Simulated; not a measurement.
# CTa, Hartree-Fock: a self-consistent calculation at fixed positions

Program: an electronic-structure code (development build), plane waves with its own PAW datasets. The cell is a known structure type with other elements put in, at an estimated volume. It was generated, and needn't be a real material.

## Input

Lengths are in Å, energies in eV and positions fractional. Keys for the starting density, mixing and convergence are left out.

```yaml
crystal:
  lattice:
    - [0.0, 2.202968, 2.202968]
    - [2.202968, 0.0, 2.202968]
    - [2.202968, 2.202968, 0.0]
  atoms:
    - { symbol: C, position: [0.0, 0.0, 0.0] }
    - { symbol: Ta, position: [0.5, 0.5, 0.5] }
kpoints:
  mp_grid: { grid: [4, 4, 4], shift: [0, 0, 0] }
magnetization:
  spin_polarized: false
scf:
  occupations: { method: fermi_dirac, width: 0.0334 }
hamiltonian:
  pseudopotentials: { kind: paw }
  xc: hf
basis:
  ecutwfc: 420
```

## Result

The hybrid ran on the mesh above. Its free energy and density were then corrected to a 7×7×7 mesh, by adding the change that a PBE run showed between the two meshes.

- Free energy: -10051.4708 eV per cell, -5025.7354 eV per atom (its zero depends on the PAW datasets)
- Valence electrons: 17
- k-points at the start of the run: 8
- Spin: not polarised

Electrons near each atom are the smooth valence density's integral over a sphere (radii in Å: C 1.06, Ta 1.40). The spheres may overlap, only waves up to 11 Å⁻¹ are summed, and the values aren't ionic charges.

| Atom | Electrons |
|---|---|
| C 1 | 4.28 |
| Ta 2 | 11.56 |

Long-wave Fourier components of the smooth valence density, as its integral over the cell times exp(-iG·r), in electrons:

| h k l | d, Å | Re | Im |
|---|---|---|---|
| 0 0 1 | 2.544 | -3.15 | 0.00 |
| 0 1 0 | 2.544 | -3.15 | 0.00 |
| 1 0 0 | 2.544 | -3.15 | 0.00 |
| 1 1 1 | 2.544 | -3.15 | 0.00 |
| 0 1 1 | 2.203 | 5.65 | 0.00 |
| 1 0 1 | 2.203 | 5.65 | 0.00 |
| 1 1 0 | 2.203 | 5.65 | 0.00 |
| 0 1 -1 | 1.558 | 2.27 | 0.00 |
| 1 0 -1 | 1.558 | 2.27 | 0.00 |
| 1 1 2 | 1.558 | 2.27 | 0.00 |
| 1 2 1 | 1.558 | 2.27 | 0.00 |
| 1 -1 0 | 1.558 | 2.27 | 0.00 |
| 2 1 1 | 1.558 | 2.27 | 0.00 |
| 1 1 -1 | 1.328 | -0.75 | 0.00 |

A later search on this cell and these settings reached a state 168 meV per atom lower, so the state above isn't the ground state.
